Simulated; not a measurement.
# DyC2Ni, a composed functional +U: a self-consistent calculation at fixed positions

Program: an electronic-structure code (development build), plane waves with its own PAW datasets. The cell is strained, with displaced atoms. It was generated, and needn't be a real material.

## Input

Lengths are in Å, energies in eV and positions fractional. Keys for the starting density, mixing and convergence are left out.

```yaml
crystal:
  lattice:
    - [-3.472587, -0.052588, 0.022598]
    - [-0.052381, -2.301492, 3.045545]
    - [0.014094, 2.273142, 3.024394]
  atoms:
    - { symbol: Dy, position: [0.996496, 0.000582, 0.997468] }
    - { symbol: C, position: [0.518667, 0.154926, 0.458693] }
    - { symbol: C, position: [0.50633, 0.471428, 0.122597] }
    - { symbol: Ni, position: [0.48386, 0.612303, 0.618762] }
kpoints:
  mp_grid: { grid: [5, 5, 5], shift: [0.5, 0.5, 0.5] }
magnetization:
  spin_polarized: false
scf:
  occupations: { method: fermi_dirac }
hamiltonian:
  pseudopotentials: { kind: paw }
  xc: { exchange: b88, correlation: pbe }
  hubbard:
    projectors: all-electron-ortho-atomic
    sites: [{ species: C, l: p, u_eff: 4.19 }]
basis:
  ecutwfc: 420
```

## Result

- Free energy: -16978.4966 eV per cell, -4244.6241 eV per atom (its zero depends on the PAW datasets)
- Energy extrapolated to zero smearing: -16978.1251 eV per cell
- Valence electrons: 46
- k-points at the start of the run: 63
- Spin: not polarised

Electrons near each atom are the smooth valence density's integral over a sphere (radii in Å: Dy 1.40, C 1.06, Ni 1.38). The spheres may overlap, only waves up to 11 Å⁻¹ are summed, and the values aren't ionic charges.

| Atom | Electrons |
|---|---|
| Dy 1 | 18.02 |
| C 2 | 4.01 |
| C 3 | 4.08 |
| Ni 4 | 18.44 |

Eigenvalues of the Hubbard occupation matrices (for one spin):

- C 2 2p: 0.52 0.54 0.56
- C 3 2p: 0.52 0.55 0.56

Long-wave Fourier components of the smooth valence density, as its integral over the cell times exp(-iG·r), in electrons:

| h k l | d, Å | Re | Im |
|---|---|---|---|
| 0 1 0 | 3.668 | 1.97 | 6.75 |
| 0 0 1 | 3.637 | 2.82 | 7.64 |
| 1 0 0 | 3.471 | -5.80 | -0.72 |
| 0 1 1 | 3.035 | 10.6 | -10.6 |
| 1 1 0 | 2.562 | 22.5 | -4.93 |
| 1 0 -1 | 2.531 | 19.6 | 7.44 |
| 1 0 1 | 2.491 | 21.2 | -5.41 |
| 1 -1 0 | 2.483 | 19.9 | 7.37 |
| 1 1 1 | 2.299 | 9.93 | 9.56 |
| 0 1 -1 | 2.287 | 20.0 | 0.53 |
| 1 -1 -1 | 2.271 | 12.4 | -9.74 |
| 1 1 -1 | 1.936 | -0.75 | -1.65 |
| 1 -1 1 | 1.884 | -0.81 | -0.20 |
| 0 2 1 | 1.856 | 14.2 | 8.80 |

This state isn't known to be the ground state.
